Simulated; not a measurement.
# Cs4Pt2Se8, a composed functional: a self-consistent calculation at fixed positions

Program: an electronic-structure code (development build), plane waves with its own PAW datasets. The cell is a slab in vacuum. It was generated, and needn't be a real material.

## Input

Lengths are in Å, energies in eV and positions fractional. Keys for the starting density, mixing and convergence are left out.

```yaml
crystal:
  lattice:
    - [9.735053, 0.0, 0.0]
    - [0.114336, 7.162347, 0.0]
    - [0.0, 0.0, 22.74094824]
  atoms:
    - { symbol: Cs, position: [0.740477, 0.48918, 0.38012243] }
    - { symbol: Cs, position: [0.274083, 0.541557, 0.39347858] }
    - { symbol: Cs, position: [0.248265, 0.013729, 0.53120589] }
    - { symbol: Cs, position: [0.762167, 0.029319, 0.54122215] }
    - { symbol: Pt, position: [0.0324, 0.039869, 0.38847045] }
    - { symbol: Pt, position: [0.493351, 0.01263, 0.37377509] }
    - { symbol: Se, position: [0.972475, 0.229854, 0.44855682] }
    - { symbol: Se, position: [0.488833, 0.786843, 0.62202391] }
    - { symbol: Se, position: [0.017654, 0.74691, 0.61238552] }
    - { symbol: Se, position: [0.500896, 0.227657, 0.45823035] }
    - { symbol: Se, position: [0.017505, 0.265073, 0.61202051] }
    - { symbol: Se, position: [0.559398, 0.813419, 0.44256506] }
    - { symbol: Se, position: [0.948307, 0.747513, 0.45386741] }
    - { symbol: Se, position: [0.458191, 0.247365, 0.62622491] }
kpoints:
  mp_grid: { grid: [2, 3, 1], shift: [0.5, 0.5, 0.0] }
magnetization:
  spin_polarized: false
scf:
  occupations: { method: fermi_dirac }
  lower_state_search: "off"
hamiltonian:
  pseudopotentials: { kind: paw }
  xc: { exchange: r2scan, correlation: pbesol }
efield:
  axis: 3
  dipole_correction: true
basis:
  ecutwfc: 500
```

## Result

- Free energy: -91750.9891 eV per cell, -6553.6421 eV per atom (its zero depends on the PAW datasets)
- Energy extrapolated to zero smearing: -91750.6557 eV per cell
- Valence electrons: 200
- k-points at the start of the run: 3
- Spin: not polarised

Electrons near each atom are the smooth valence density's integral over a sphere (radii in Å: Cs 1.40, Pt 1.40, Se 1.40). The spheres may overlap, only waves up to 11 Å⁻¹ are summed, and the values aren't ionic charges.

| Atom | Electrons |
|---|---|
| Cs 1 | 6.73 |
| Cs 2 | 6.69 |
| Cs 3 | 6.72 |
| Cs 4 | 6.73 |
| Pt 5 | 17.22 |
| Pt 6 | 17.02 |
| Se 7 | 15.64 |
| Se 8 | 14.56 |
| Se 9 | 14.55 |
| Se 10 | 14.96 |
| Se 11 | 14.59 |
| Se 12 | 15.19 |
| Se 13 | 14.83 |
| Se 14 | 14.55 |

Long-wave Fourier components of the smooth valence density, as its integral over the cell times exp(-iG·r), in electrons:

| h k l | d, Å | Re | Im |
|---|---|---|---|
| 0 0 1 | 22.741 | -164 | -7.86 |
| 0 0 2 | 11.370 | 75.7 | 17.6 |
| 1 0 0 | 9.734 | -0.88 | 0.74 |
| 1 0 1 | 8.948 | 5.30 | -1.54 |
| 1 0 -1 | 8.948 | -9.48 | -3.98 |
| 0 0 3 | 7.580 | 17.2 | -29.7 |
| 1 0 2 | 7.394 | -3.70 | 5.00 |
| 1 0 -2 | 7.394 | 19.3 | 9.92 |
| 0 1 0 | 7.162 | 44.0 | -7.20 |
| 0 1 1 | 6.832 | -38.1 | -5.51 |
| 0 1 -1 | 6.832 | -35.6 | 17.2 |
| 0 1 2 | 6.060 | 21.1 | 13.3 |
| 0 1 -2 | 6.060 | 17.3 | -19.0 |
| 1 0 3 | 5.981 | 1.62 | -8.22 |

This state isn't known to be the ground state.
